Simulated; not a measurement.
# Br2O2Sc2V2Ir6, a composed functional: a self-consistent calculation at fixed positions

Program: an electronic-structure code (development build), plane waves with its own PAW datasets. The cell is a stack of two films. It was generated, and needn't be a real material.

## Input

Lengths are in Å, energies in eV and positions fractional. Keys for the starting density, mixing and convergence are left out.

```yaml
crystal:
  lattice:
    - [3.801907, -0.012312, -0.004849]
    - [0.011672, -3.577301, 0.011091]
    - [-0.020956, -0.050562, 16.549056]
  atoms:
    - { symbol: Br, position: [0.243258, 0.542068, 0.092082] }
    - { symbol: Br, position: [0.758294, 0.06433, 0.431095] }
    - { symbol: O, position: [0.731439, 0.038247, 0.236061] }
    - { symbol: O, position: [0.187318, 0.569846, 0.261302] }
    - { symbol: Sc, position: [0.226111, 0.055678, 0.200821] }
    - { symbol: Sc, position: [0.760039, 0.5385, 0.304034] }
    - { symbol: V, position: [0.138016, 0.197141, 0.589454] }
    - { symbol: V, position: [0.152787, 0.170343, 0.815086] }
    - { symbol: Ir, position: [0.633623, 0.098966, 0.690819] }
    - { symbol: Ir, position: [0.640192, 0.194952, 0.921859] }
    - { symbol: Ir, position: [0.122974, 0.649455, 0.689822] }
    - { symbol: Ir, position: [0.144608, 0.668239, 0.927232] }
    - { symbol: Ir, position: [0.677873, 0.643102, 0.578947] }
    - { symbol: Ir, position: [0.65392, 0.67617, 0.812558] }
kpoints:
  mp_grid: { grid: [5, 5, 1], shift: [0.0, 0.5, 0.0] }
magnetization:
  spin_polarized: false
scf:
  occupations: { method: fermi_dirac, width: 0.0132 }
  lower_state_search: "off"
hamiltonian:
  pseudopotentials: { kind: paw }
  xc: { exchange: pbe, correlation: lda }
basis:
  ecutwfc: 420
```

## Result

- Free energy: -89141.2631 eV per cell, -6367.2331 eV per atom (its zero depends on the PAW datasets)
- Energy extrapolated to zero smearing: -89141.2602 eV per cell
- Valence electrons: 176
- k-points at the start of the run: 13
- Spin: not polarised

Electrons near each atom are the smooth valence density's integral over a sphere (radii in Å: Br 1.40, O 0.95, Sc 1.40, V 1.40, Ir 1.40). The spheres may overlap, only waves up to 11 Å⁻¹ are summed, and the values aren't ionic charges.

| Atom | Electrons |
|---|---|
| Br 1 | 6.27 |
| Br 2 | 6.18 |
| O 3 | 5.86 |
| O 4 | 5.92 |
| Sc 5 | 10.34 |
| Sc 6 | 10.36 |
| V 7 | 12.85 |
| V 8 | 12.75 |
| Ir 9 | 16.62 |
| Ir 10 | 16.33 |
| Ir 11 | 16.63 |
| Ir 12 | 16.24 |
| Ir 13 | 16.34 |
| Ir 14 | 16.49 |

Long-wave Fourier components of the smooth valence density, as its integral over the cell times exp(-iG·r), in electrons:

| h k l | d, Å | Re | Im |
|---|---|---|---|
| 0 0 1 | 16.549 | 2.78 | 49.4 |
| 0 0 2 | 8.274 | -31.0 | -0.70 |
| 0 0 3 | 5.516 | 4.30 | 42.6 |
| 0 0 4 | 4.137 | -8.15 | 8.27 |
| 1 0 0 | 3.802 | 3.41 | 6.29 |
| 1 0 -1 | 3.707 | 2.35 | -10.6 |
| 1 0 1 | 3.703 | -5.35 | -17.0 |
| 0 1 0 | 3.577 | -4.12 | 3.77 |
| 0 1 1 | 3.501 | -2.94 | -1.12 |
| 0 1 -1 | 3.492 | 3.15 | -0.48 |
| 1 0 -2 | 3.458 | 10.2 | 3.65 |
| 1 0 2 | 3.451 | -13.5 | -1.92 |
| 0 0 5 | 3.310 | -2.10 | -2.05 |
| 0 1 2 | 3.291 | -4.59 | -6.66 |

This state isn't known to be the ground state.
